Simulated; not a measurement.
# TeSnBi, PBE with spin-orbit coupling: a self-consistent calculation at fixed positions

Program: an electronic-structure code (development build), plane waves with its own PAW datasets. The cell is a known structure type with other elements put in, then strained and with its atoms displaced. It was generated, and needn't be a real material.

## Input

Lengths are in Å, energies in eV and positions fractional. Keys for the starting density, mixing and convergence are left out.

```yaml
crystal:
  lattice:
    - [4.104109, 0.003487, -0.006957]
    - [-2.049035, 3.593909, 0.008255]
    - [-0.010941, 0.008674, 6.491357]
  atoms:
    - { symbol: Te, position: [0.666087, 0.317887, 0.426355] }
    - { symbol: Sn, position: [0.325135, 0.687265, 0.725436] }
    - { symbol: Bi, position: [0.987138, 0.98085, 0.001629] }
kpoints:
  mp_grid: { grid: [5, 5, 3], shift: [0.0, 0.5, 0.5] }
magnetization:
  noncollinear: true
  spin_orbit: true
scf:
  occupations: { method: fermi_dirac }
hamiltonian:
  pseudopotentials: { kind: paw_fr }
  xc: pbe
basis:
  ecutwfc: 420
```

## Result

- Free energy: -25447.2660 eV per cell, -8482.4220 eV per atom (its zero depends on the PAW datasets)
- Energy extrapolated to zero smearing: -25447.2324 eV per cell
- Valence electrons: 45
- k-points at the start of the run: 38
- Spin: spinor wavefunctions, with every site's spin moment under 0.01 μB

Electrons near each atom are the smooth valence density's integral over a sphere (radii in Å: Te 1.40, Sn 1.40, Bi 1.40). The spheres may overlap, only waves up to 11 Å⁻¹ are summed, and the values aren't ionic charges.

| Atom | Electrons |
|---|---|
| Te 1 | 14.01 |
| Sn 2 | 12.20 |
| Bi 3 | 12.87 |

Long-wave Fourier components of the smooth valence density, as its integral over the cell times exp(-iG·r), in electrons:

| h k l | d, Å | Re | Im |
|---|---|---|---|
| 0 0 1 | 6.491 | -1.62 | 5.61 |
| 0 1 0 | 3.596 | 1.26 | -0.09 |
| 1 0 0 | 3.567 | -0.33 | 1.77 |
| 1 -1 0 | 3.562 | -2.89 | -2.04 |
| 0 0 2 | 3.246 | 6.33 | 5.24 |
| 0 1 1 | 3.149 | 0.70 | 6.27 |
| 0 1 -1 | 3.142 | 24.0 | 9.23 |
| 1 0 -1 | 3.128 | 2.05 | -4.02 |
| 1 -1 -1 | 3.128 | 23.9 | 8.74 |
| 1 0 1 | 3.124 | 24.3 | -7.38 |
| 1 -1 1 | 3.117 | 4.24 | 2.82 |
| 0 1 2 | 2.413 | 13.8 | -11.0 |
| 0 1 -2 | 2.406 | -0.81 | -7.32 |
| 1 -1 -2 | 2.404 | 1.03 | -6.36 |

This state isn't known to be the ground state.
